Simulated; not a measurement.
# Rh8Ho4, PBE: a self-consistent calculation at fixed positions

Program: an electronic-structure code (development build), plane waves with its own PAW datasets. The cell is a known structure type with other elements put in, at an estimated volume. It was generated, and needn't be a real material.

## Input

Lengths are in Å, energies in eV and positions fractional. Keys for the starting density, mixing and convergence are left out.

```yaml
crystal:
  lattice:
    - [3.55963321, 3.55963321, 7.11926642]
    - [-3.55963321, 3.55963321, 0.0]
    - [3.55963321, 3.55963321, 0.0]
  atoms:
    - { symbol: Rh, position: [0.125, 0.5, 0.625], spin: 1.0 }
    - { symbol: Rh, position: [0.625, 0.0, 0.625], spin: 1.0 }
    - { symbol: Rh, position: [0.375, 0.75, 0.625], spin: 1.0 }
    - { symbol: Rh, position: [0.875, 0.25, 0.625], spin: 1.0 }
    - { symbol: Rh, position: [0.125, 0.5, 0.125], spin: 1.0 }
    - { symbol: Rh, position: [0.625, 0.0, 0.125], spin: 1.0 }
    - { symbol: Rh, position: [0.375, 0.25, 0.625], spin: 1.0 }
    - { symbol: Rh, position: [0.875, 0.75, 0.625], spin: 1.0 }
    - { symbol: Ho, position: [0.0, 0.0, 0.0], spin: 4.0 }
    - { symbol: Ho, position: [0.5, 0.5, 0.0], spin: 4.0 }
    - { symbol: Ho, position: [0.25, 0.0, 0.25], spin: 4.0 }
    - { symbol: Ho, position: [0.75, 0.5, 0.25], spin: 4.0 }
kpoints:
  mp_grid: { grid: [3, 4, 5], shift: [0.5, 0.5, 0.0] }
magnetization:
  spin_polarized: true
scf:
  occupations: { method: fermi_dirac }
hamiltonian:
  pseudopotentials: { kind: paw }
  xc: pbe
basis:
  ecutwfc: 420
```

## Result

- Free energy: -96505.0323 eV per cell, -8042.0860 eV per atom (its zero depends on the PAW datasets)
- Energy extrapolated to zero smearing: -96504.8061 eV per cell
- Valence electrons: 220
- k-points at the start of the run: 30 (the crystal's symmetry wasn't imposed)
- Spin: collinear

Electrons near each atom are the smooth valence density's integral over a sphere (radii in Å: Rh 1.40, Ho 1.40). The spheres may overlap, only waves up to 11 Å⁻¹ are summed, and the values aren't ionic charges. The spin moments are the program's own, from other spheres that don't overlap.

| Atom | Electrons | Spin moment, μB |
|---|---|---|
| Rh 1 | 16.82 | 0.04 |
| Rh 2 | 16.82 | 0.04 |
| Rh 3 | 16.82 | 0.03 |
| Rh 4 | 16.82 | 0.03 |
| Rh 5 | 16.82 | 0.04 |
| Rh 6 | 16.82 | 0.04 |
| Rh 7 | 16.82 | 0.03 |
| Rh 8 | 16.82 | 0.03 |
| Ho 9 | 19.21 | 3.72 |
| Ho 10 | 19.21 | 3.72 |
| Ho 11 | 19.21 | 3.72 |
| Ho 12 | 19.21 | 3.72 |

Long-wave Fourier components of the smooth valence density, as its integral over the cell times exp(-iG·r), in electrons:

| h k l | d, Å | Re | Im |
|---|---|---|---|
| 0 0 1 | 4.110 | -4.89 | 4.88 |
| 2 0 1 | 4.110 | -4.89 | -4.90 |
| 1 1 0 | 4.110 | -4.89 | 4.89 |
| 1 -1 0 | 4.110 | -4.89 | 4.89 |
| 2 0 2 | 2.517 | 46.8 | 0.00 |
| 0 2 0 | 2.517 | 46.8 | 0.00 |
| 1 1 -1 | 2.517 | 46.8 | 0.00 |
| 1 -1 -1 | 2.517 | 46.8 | 0.00 |
| 3 1 1 | 2.517 | 46.8 | 0.00 |
| 3 -1 1 | 2.517 | 46.8 | 0.00 |
| 1 1 2 | 2.147 | 41.1 | 41.2 |
| 1 -1 2 | 2.147 | 41.2 | 41.2 |
| 3 1 2 | 2.147 | 41.1 | -41.2 |
| 3 -1 2 | 2.147 | 41.2 | -41.1 |

This state isn't known to be the ground state. An open f shell has many self-consistent states, and a run often ends in a higher one.
